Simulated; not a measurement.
# Br4Cu4Se4Cd4, r2SCAN +U: a self-consistent calculation at fixed positions

Program: an electronic-structure code (development build), plane waves with its own PAW datasets. The cell is a known structure type with other elements put in, at an estimated volume. It was generated, and needn't be a real material.

## Input

Lengths are in Å, energies in eV and positions fractional. Keys for the starting density, mixing and convergence are left out.

```yaml
crystal:
  lattice:
    - [10.106978, 0.0, 0.0]
    - [0.0, 4.272256, 0.0]
    - [0.0, 0.0, 9.170688]
  atoms:
    - { symbol: Br, position: [0.25, 0.0, 0.4623] }
    - { symbol: Br, position: [0.75, 0.0, 0.5377] }
    - { symbol: Cu, position: [0.0925, 0.0, 0.2163] }
    - { symbol: Cu, position: [0.4075, 0.0, 0.2163] }
    - { symbol: Cu, position: [0.5925, 0.0, 0.7837] }
    - { symbol: Cu, position: [0.9075, 0.0, 0.7837] }
    - { symbol: Br, position: [0.25, 0.0, 0.0188] }
    - { symbol: Br, position: [0.75, 0.0, 0.9812] }
    - { symbol: Se, position: [0.0078, 0.5, 0.7659] }
    - { symbol: Se, position: [0.4922, 0.5, 0.7659] }
    - { symbol: Se, position: [0.5078, 0.5, 0.2341] }
    - { symbol: Se, position: [0.9922, 0.5, 0.2341] }
    - { symbol: Cd, position: [0.25, 0.5, 0.78217] }
    - { symbol: Cd, position: [0.75, 0.5, 0.21783] }
    - { symbol: Cd, position: [0.0, 0.5, 0.5] }
    - { symbol: Cd, position: [0.5, 0.5, 0.5] }
kpoints:
  mp_grid: { grid: [2, 4, 2], shift: [0.0, 0.5, 0.5] }
magnetization:
  spin_polarized: false
scf:
  occupations: { method: fermi_dirac, width: 0.0179 }
  lower_state_search: "off"
hamiltonian:
  pseudopotentials: { kind: paw }
  xc: r2scan
  hubbard:
    projectors: all-electron-ortho-atomic
    sites: [{ species: Cu, l: d, u_eff: 1.71 }]
basis:
  ecutwfc: 500
```

## Result

- Free energy: -92689.1599 eV per cell, -5793.0725 eV per atom (its zero depends on the PAW datasets)
- Energy extrapolated to zero smearing: -92689.1599 eV per cell
- Valence electrons: 248
- k-points at the start of the run: 4
- Spin: not polarised

Electrons near each atom are the smooth valence density's integral over a sphere (radii in Å: Br 1.40, Cu 1.40, Se 1.40, Cd 1.40). The spheres may overlap, only waves up to 11 Å⁻¹ are summed, and the values aren't ionic charges.

| Atom | Electrons |
|---|---|
| Br 1 | 6.08 |
| Br 2 | 6.08 |
| Cu 3 | 18.55 |
| Cu 4 | 18.55 |
| Cu 5 | 18.55 |
| Cu 6 | 18.55 |
| Br 7 | 6.19 |
| Br 8 | 6.19 |
| Se 9 | 15.28 |
| Se 10 | 15.28 |
| Se 11 | 15.28 |
| Se 12 | 15.28 |
| Cd 13 | 18.76 |
| Cd 14 | 18.76 |
| Cd 15 | 18.74 |
| Cd 16 | 18.74 |

Eigenvalues of the Hubbard occupation matrices (for one spin):

- Cu 3 3d: 0.98 0.99 0.99 0.99 0.99
- Cu 4 3d: 0.98 0.99 0.99 0.99 0.99
- Cu 5 3d: 0.98 0.99 0.99 0.99 0.99
- Cu 6 3d: 0.98 0.99 0.99 0.99 0.99

Long-wave Fourier components of the smooth valence density, as its integral over the cell times exp(-iG·r), in electrons:

| h k l | d, Å | Re | Im |
|---|---|---|---|
| 0 0 1 | 9.171 | -8.45 | 0.00 |
| 1 0 1 | 6.792 | -4.12 | 0.00 |
| 1 0 -1 | 6.792 | 4.12 | 0.00 |
| 2 0 0 | 5.053 | 61.5 | 0.00 |
| 0 0 2 | 4.585 | -92.9 | 0.00 |
| 2 0 1 | 4.426 | -28.4 | 0.00 |
| 2 0 -1 | 4.426 | -28.4 | 0.00 |
| 0 1 0 | 4.272 | -32.3 | 0.00 |
| 1 0 2 | 4.176 | 0.19 | 0.00 |
| 1 0 -2 | 4.176 | -0.19 | 0.00 |
| 0 1 1 | 3.873 | 33.3 | 0.00 |
| 0 1 -1 | 3.873 | 33.3 | 0.00 |
| 1 1 1 | 3.616 | -68.0 | 0.00 |
| 1 1 -1 | 3.616 | 68.0 | 0.00 |

This state isn't known to be the ground state.
